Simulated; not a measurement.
# Mn6As6Zn3, PBE: a self-consistent calculation at fixed positions

Program: an electronic-structure code (development build), plane waves with its own PAW datasets. The cell is a slab in vacuum. It was generated, and needn't be a real material.

## Input

Lengths are in Å, energies in eV and positions fractional. Keys for the starting density, mixing and convergence are left out.

```yaml
crystal:
  lattice:
    - [4.028432, 0.0, 0.0]
    - [-1.993517, 3.554519, 0.0]
    - [0.0, 0.0, 27.316434]
  atoms:
    - { symbol: Mn, position: [0.29654, 0.675495, 0.050086] }
    - { symbol: Mn, position: [0.366642, 0.752815, 0.304768] }
    - { symbol: Mn, position: [0.295469, 0.63757, 0.538339] }
    - { symbol: Mn, position: [0.620841, 0.254895, 0.132974] }
    - { symbol: Mn, position: [0.645703, 0.395592, 0.359607] }
    - { symbol: Mn, position: [0.590807, 0.375518, 0.601195] }
    - { symbol: As, position: [0.359117, 0.758051, 0.164796] }
    - { symbol: As, position: [0.333785, 0.631458, 0.393338] }
    - { symbol: As, position: [0.417076, 0.703975, 0.632046] }
    - { symbol: As, position: [0.601586, 0.295494, 0.02549] }
    - { symbol: As, position: [0.632793, 0.364031, 0.259286] }
    - { symbol: As, position: [0.603488, 0.32627, 0.509992] }
    - { symbol: Zn, position: [0.024481, 0.076135, 0.20892] }
    - { symbol: Zn, position: [0.050413, 0.010674, 0.453638] }
    - { symbol: Zn, position: [0.994887, 0.141967, 0.68591] }
kpoints:
  mp_grid: { grid: [5, 5, 1], shift: [0.5, 0.0, 0.0] }
magnetization:
  spin_polarized: false
scf:
  occupations: { method: fermi_dirac }
  lower_state_search: "off"
hamiltonian:
  pseudopotentials: { kind: paw }
  xc: pbe
basis:
  ecutwfc: 420
```

## Result

- Free energy: -62474.9851 eV per cell, -4164.9990 eV per atom (its zero depends on the PAW datasets)
- Energy extrapolated to zero smearing: -62474.4937 eV per cell
- Valence electrons: 216
- k-points at the start of the run: 13
- Spin: not polarised

Electrons near each atom are the smooth valence density's integral over a sphere (radii in Å: Mn 1.40, As 1.40, Zn 1.40). The spheres may overlap, only waves up to 11 Å⁻¹ are summed, and the values aren't ionic charges.

| Atom | Electrons |
|---|---|
| Mn 1 | 14.26 |
| Mn 2 | 14.31 |
| Mn 3 | 14.48 |
| Mn 4 | 14.66 |
| Mn 5 | 14.52 |
| Mn 6 | 14.88 |
| As 7 | 14.57 |
| As 8 | 14.30 |
| As 9 | 14.61 |
| As 10 | 14.04 |
| As 11 | 14.05 |
| As 12 | 14.28 |
| Zn 13 | 11.20 |
| Zn 14 | 11.00 |
| Zn 15 | 10.97 |

Long-wave Fourier components of the smooth valence density, as its integral over the cell times exp(-iG·r), in electrons:

| h k l | d, Å | Re | Im |
|---|---|---|---|
| 0 0 1 | 27.316 | -45.0 | -60.2 |
| 0 0 2 | 13.658 | 14.0 | -46.1 |
| 0 0 3 | 9.105 | 15.4 | 4.20 |
| 0 0 4 | 6.829 | -9.05 | -12.5 |
| 0 0 5 | 5.463 | 10.5 | -7.66 |
| 0 0 6 | 4.553 | 24.6 | -18.0 |
| 0 0 7 | 3.902 | -1.93 | -11.6 |
| 0 1 0 | 3.554 | -32.4 | -7.04 |
| 0 1 1 | 3.525 | 18.5 | 0.85 |
| 0 1 -1 | 3.525 | 14.0 | -11.2 |
| 1 0 0 | 3.514 | -59.3 | -13.3 |
| 1 -1 0 | 3.496 | -26.5 | -2.54 |
| 1 0 1 | 3.485 | 4.86 | 27.0 |
| 1 0 -1 | 3.485 | 9.81 | -14.8 |

This state isn't known to be the ground state.
